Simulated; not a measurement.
# Eu2K2S4, PBE: a self-consistent calculation at fixed positions

Program: an electronic-structure code (development build), plane waves with its own PAW datasets. The cell is a slab in vacuum. It was generated, and needn't be a real material.

## Input

Lengths are in Å, energies in eV and positions fractional. Keys for the starting density, mixing and convergence are left out.

```yaml
crystal:
  lattice:
    - [7.659915, 0.0, 0.0]
    - [1.07843, -3.979463, 0.0]
    - [0.0, 0.0, 19.041632]
  atoms:
    - { symbol: Eu, position: [0.469578, 0.305614, 0.079394] }
    - { symbol: Eu, position: [0.421172, 0.836769, 0.253571] }
    - { symbol: K, position: [0.933578, 0.622368, 0.163597] }
    - { symbol: K, position: [0.89801, 0.14497, 0.347596] }
    - { symbol: S, position: [0.701292, 0.705377, 0.017337] }
    - { symbol: S, position: [0.616421, 0.267083, 0.206522] }
    - { symbol: S, position: [0.257643, 0.911062, 0.119198] }
    - { symbol: S, position: [0.165537, 0.446311, 0.309454] }
kpoints:
  mp_grid: { grid: [3, 5, 1], shift: [0.5, 0.0, 0.0] }
magnetization:
  spin_polarized: false
scf:
  occupations: { method: fermi_dirac }
  lower_state_search: "off"
hamiltonian:
  pseudopotentials: { kind: paw }
  xc: pbe
basis:
  ecutwfc: 420
```

## Result

- Free energy: -24214.4151 eV per cell, -3026.8019 eV per atom (its zero depends on the PAW datasets)
- Energy extrapolated to zero smearing: -24213.5699 eV per cell
- Valence electrons: 76
- k-points at the start of the run: 8
- Spin: not polarised

Electrons near each atom are the smooth valence density's integral over a sphere (radii in Å: Eu 1.40, K 1.40, S 1.32). The spheres may overlap, only waves up to 11 Å⁻¹ are summed, and the values aren't ionic charges.

| Atom | Electrons |
|---|---|
| Eu 1 | 14.72 |
| Eu 2 | 14.74 |
| K 3 | 7.84 |
| K 4 | 7.87 |
| S 5 | 5.10 |
| S 6 | 5.45 |
| S 7 | 5.36 |
| S 8 | 5.26 |

Long-wave Fourier components of the smooth valence density, as its integral over the cell times exp(-iG·r), in electrons:

| h k l | d, Å | Re | Im |
|---|---|---|---|
| 0 0 1 | 19.042 | 23.6 | -55.2 |
| 0 0 2 | 9.521 | -17.0 | -18.0 |
| 1 0 0 | 7.393 | -17.5 | -3.53 |
| 1 0 1 | 6.892 | -22.2 | 11.1 |
| 1 0 -1 | 6.892 | -10.1 | -9.55 |
| 0 0 3 | 6.347 | 4.31 | -2.18 |
| 1 0 2 | 5.839 | -2.96 | 22.1 |
| 1 0 -2 | 5.839 | 2.07 | -7.91 |
| 1 0 3 | 4.816 | 3.30 | 0.56 |
| 1 0 -3 | 4.816 | -1.40 | 2.93 |
| 0 0 4 | 4.760 | 0.44 | -14.8 |
| 1 0 4 | 4.003 | -21.7 | 8.25 |
| 1 0 -4 | 4.003 | -7.85 | -9.58 |
| 0 1 0 | 3.979 | -0.49 | -0.94 |

This state isn't known to be the ground state.
